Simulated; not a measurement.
# Al2N6Ti8, r2SCAN: a self-consistent calculation at fixed positions

Program: an electronic-structure code (development build), plane waves with its own PAW datasets. The cell is strained, with displaced atoms. It was generated, and needn't be a real material.

## Input

Lengths are in Å, energies in eV and positions fractional. Keys for the starting density, mixing and convergence are left out.

```yaml
crystal:
  lattice:
    - [1.479823, 2.600712, 0.012386]
    - [-1.552949, 2.642932, 0.03307]
    - [-0.161797, 0.205283, 23.876776]
  atoms:
    - { symbol: Al, position: [0.333407, 0.358386, 0.249359] }
    - { symbol: Al, position: [0.675206, 0.689506, 0.747891] }
    - { symbol: "N", position: [0.996374, 0.02017, 0.999773] }
    - { symbol: "N", position: [0.00151, 0.028415, 0.500016] }
    - { symbol: Ti, position: [0.984067, 0.029796, 0.152729] }
    - { symbol: Ti, position: [0.999073, 0.001656, 0.652701] }
    - { symbol: Ti, position: [0.99986, 0.025316, 0.343421] }
    - { symbol: Ti, position: [0.001007, 0.022291, 0.844155] }
    - { symbol: Ti, position: [0.338183, 0.325016, 0.053994] }
    - { symbol: Ti, position: [0.654032, 0.685396, 0.556064] }
    - { symbol: Ti, position: [0.337353, 0.328344, 0.445479] }
    - { symbol: Ti, position: [0.65909, 0.673165, 0.946393] }
    - { symbol: "N", position: [0.649454, 0.671153, 0.106234] }
    - { symbol: "N", position: [0.32096, 0.33126, 0.605414] }
    - { symbol: "N", position: [0.689955, 0.674138, 0.395643] }
    - { symbol: "N", position: [0.351648, 0.302663, 0.894811] }
kpoints:
  mp_grid: { grid: [7, 7, 1], shift: [0.5, 0.0, 0.0] }
magnetization:
  spin_polarized: false
scf:
  occupations: { method: fermi_dirac }
  lower_state_search: "off"
hamiltonian:
  pseudopotentials: { kind: paw }
  xc: r2scan
basis:
  ecutwfc: 500
```

## Result

- Free energy: -23450.2982 eV per cell, -1465.6436 eV per atom (its zero depends on the PAW datasets)
- Energy extrapolated to zero smearing: -23450.2315 eV per cell
- Valence electrons: 132
- k-points at the start of the run: 25
- Spin: not polarised

Electrons near each atom are the smooth valence density's integral over a sphere (radii in Å: Al 1.40, N 1.02, Ti 1.40). The spheres may overlap, only waves up to 11 Å⁻¹ are summed, and the values aren't ionic charges.

| Atom | Electrons |
|---|---|
| Al 1 | 2.10 |
| Al 2 | 2.09 |
| N 3 | 5.01 |
| N 4 | 4.98 |
| Ti 5 | 11.32 |
| Ti 6 | 11.32 |
| Ti 7 | 11.14 |
| Ti 8 | 11.18 |
| Ti 9 | 11.40 |
| Ti 10 | 11.44 |
| Ti 11 | 11.43 |
| Ti 12 | 11.41 |
| N 13 | 5.08 |
| N 14 | 5.10 |
| N 15 | 5.04 |
| N 16 | 5.04 |

Long-wave Fourier components of the smooth valence density, as the integral over the cell of the density times exp(-iG·r), in electrons:

| h k l | d, Å | Re | Im |
|---|---|---|---|
| 0 0 1 | 23.872 | 0.06 | 0.06 |
| 0 0 2 | 11.936 | 28.1 | -0.70 |
| 0 0 3 | 7.957 | 0.49 | 0.30 |
| 0 0 4 | 5.968 | -25.1 | -1.07 |
| 0 0 5 | 4.774 | 0.63 | -0.08 |
| 0 0 6 | 3.979 | 10.0 | 2.51 |
| 0 0 7 | 3.410 | 1.16 | -0.50 |
| 0 0 8 | 2.984 | -8.92 | 0.75 |
| 0 1 0 | 2.656 | 14.7 | -4.11 |
| 0 0 9 | 2.652 | 0.26 | -0.15 |
| 0 1 1 | 2.646 | -2.56 | -0.39 |
| 0 1 -1 | 2.634 | 2.61 | -1.44 |
| 1 1 0 | 2.621 | 11.4 | -3.46 |
| 1 1 1 | 2.610 | 1.99 | -0.72 |

This state isn't known to be the ground state.
